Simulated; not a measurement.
# B2HoAu2, PBE: a self-consistent calculation at fixed positions

Program: an electronic-structure code (development build), plane waves with its own PAW datasets. The cell is a known structure type with other elements put in, at an estimated volume. It was generated, and needn't be a real material.

## Input

Lengths are in Å, energies in eV and positions fractional. Keys for the starting density, mixing and convergence are left out.

```yaml
crystal:
  lattice:
    - [0.0, 3.981555, 0.0]
    - [3.981555, 0.0, 0.0]
    - [1.990778, 1.990778, -4.61959]
  atoms:
    - { symbol: B, position: [0.38, 0.38, 0.24] }
    - { symbol: B, position: [0.62, 0.62, 0.76] }
    - { symbol: Ho, position: [0.0, 0.0, 0.0] }
    - { symbol: Au, position: [0.75, 0.25, 0.5] }
    - { symbol: Au, position: [0.25, 0.75, 0.5] }
kpoints:
  mp_grid: { grid: [5, 5, 4], shift: [0.5, 0.5, 0.5] }
magnetization:
  spin_polarized: false
scf:
  occupations: { method: fermi_dirac }
  lower_state_search: "off"
hamiltonian:
  pseudopotentials: { kind: paw }
  xc: pbe
basis:
  ecutwfc: 420
```

## Result

- Free energy: -37927.0071 eV per cell, -7585.4014 eV per atom (its zero depends on the PAW datasets)
- Energy extrapolated to zero smearing: -37926.6544 eV per cell
- Valence electrons: 65
- k-points at the start of the run: 30
- Spin: not polarised

Electrons near each atom are the smooth valence density's integral over a sphere (radii in Å: B 1.15, Ho 1.40, Au 1.40). The spheres may overlap, only waves up to 11 Å⁻¹ are summed, and the values aren't ionic charges.

| Atom | Electrons |
|---|---|
| B 1 | 2.63 |
| B 2 | 2.63 |
| Ho 3 | 18.99 |
| Au 4 | 18.19 |
| Au 5 | 18.19 |

Long-wave Fourier components of the smooth valence density, as its integral over the cell times exp(-iG·r), in electrons:

| h k l | d, Å | Re | Im |
|---|---|---|---|
| 0 0 1 | 4.620 | -13.2 | 0.00 |
| 0 1 0 | 3.656 | 12.7 | 0.00 |
| 0 1 1 | 3.656 | 12.7 | 0.00 |
| 1 0 0 | 3.656 | 12.7 | 0.00 |
| 1 0 1 | 3.656 | 12.7 | 0.00 |
| 1 1 1 | 2.815 | -6.70 | 0.00 |
| 1 -1 0 | 2.815 | -6.69 | 0.00 |
| 0 1 2 | 2.436 | 12.6 | 0.00 |
| 0 1 -1 | 2.436 | 12.6 | 0.00 |
| 1 0 2 | 2.436 | 12.6 | 0.00 |
| 1 0 -1 | 2.436 | 12.6 | 0.00 |
| 1 1 0 | 2.404 | 29.9 | 0.00 |
| 1 1 2 | 2.404 | 29.9 | 0.00 |
| 1 -1 1 | 2.404 | 29.9 | 0.00 |

This state isn't known to be the ground state.
